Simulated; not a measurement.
# Se4Cs2Pd3, PBE: a self-consistent calculation at fixed positions

Program: an electronic-structure code (development build), plane waves with its own PAW datasets. The cell is a known structure type with other elements put in, at an estimated volume. It was generated, and needn't be a real material.

## Input

Lengths are in Å, energies in eV and positions fractional. Keys for the starting density, mixing and convergence are left out.

```yaml
crystal:
  lattice:
    - [3.243835, 0.0, 5.489402]
    - [3.245128, -7.25047, 0.0]
    - [3.246421, 0.0, -5.489402]
  atoms:
    - { symbol: Se, position: [0.557, 0.214, 0.22] }
    - { symbol: Se, position: [0.229, 0.214, 0.566] }
    - { symbol: Se, position: [0.443, 0.786, 0.78] }
    - { symbol: Se, position: [0.771, 0.786, 0.434] }
    - { symbol: Cs, position: [0.163, 0.674, 0.163] }
    - { symbol: Cs, position: [0.837, 0.326, 0.837] }
    - { symbol: Pd, position: [0.5, 0.0, 0.5] }
    - { symbol: Pd, position: [0.0, 0.0, 0.5] }
    - { symbol: Pd, position: [0.5, 0.0, 0.0] }
kpoints:
  mp_grid: { grid: [4, 3, 4], shift: [0.0, 0.5, 0.0] }
magnetization:
  spin_polarized: false
scf:
  occupations: { method: fermi_dirac }
  lower_state_search: "off"
hamiltonian:
  pseudopotentials: { kind: paw }
  xc: pbe
basis:
  ecutwfc: 420
```

## Result

- Free energy: -54142.8602 eV per cell, -6015.8734 eV per atom (its zero depends on the PAW datasets)
- Energy extrapolated to zero smearing: -54142.8593 eV per cell
- Valence electrons: 136
- k-points at the start of the run: 26
- Spin: not polarised

Electrons near each atom are the smooth valence density's integral over a sphere (radii in Å: Se 1.40, Cs 1.40, Pd 1.40). The spheres may overlap, only waves up to 11 Å⁻¹ are summed, and the values aren't ionic charges.

| Atom | Electrons |
|---|---|
| Se 1 | 15.23 |
| Se 2 | 15.23 |
| Se 3 | 15.23 |
| Se 4 | 15.23 |
| Cs 5 | 6.70 |
| Cs 6 | 6.70 |
| Pd 7 | 17.52 |
| Pd 8 | 17.49 |
| Pd 9 | 17.57 |

Long-wave Fourier components of the smooth valence density, as its integral over the cell times exp(-iG·r), in electrons:

| h k l | d, Å | Re | Im |
|---|---|---|---|
| 0 1 0 | 7.250 | 56.5 | 0.00 |
| 1 0 -1 | 5.489 | -32.6 | 0.00 |
| 0 0 1 | 5.214 | -29.4 | 0.00 |
| 0 1 1 | 5.214 | -29.4 | 0.00 |
| 1 0 0 | 5.213 | -31.6 | 0.00 |
| 1 1 0 | 5.213 | -31.6 | 0.00 |
| 1 1 -1 | 4.377 | -25.2 | 0.00 |
| 1 -1 -1 | 4.377 | -25.2 | 0.00 |
| 0 1 -1 | 3.656 | -11.7 | 0.00 |
| 0 2 1 | 3.656 | -11.7 | 0.00 |
| 1 2 0 | 3.655 | -10.7 | 0.00 |
| 1 -1 0 | 3.655 | -10.7 | 0.00 |
| 0 2 0 | 3.625 | -8.76 | 0.00 |
| 1 1 1 | 3.245 | 40.1 | 0.00 |

This state isn't known to be the ground state.
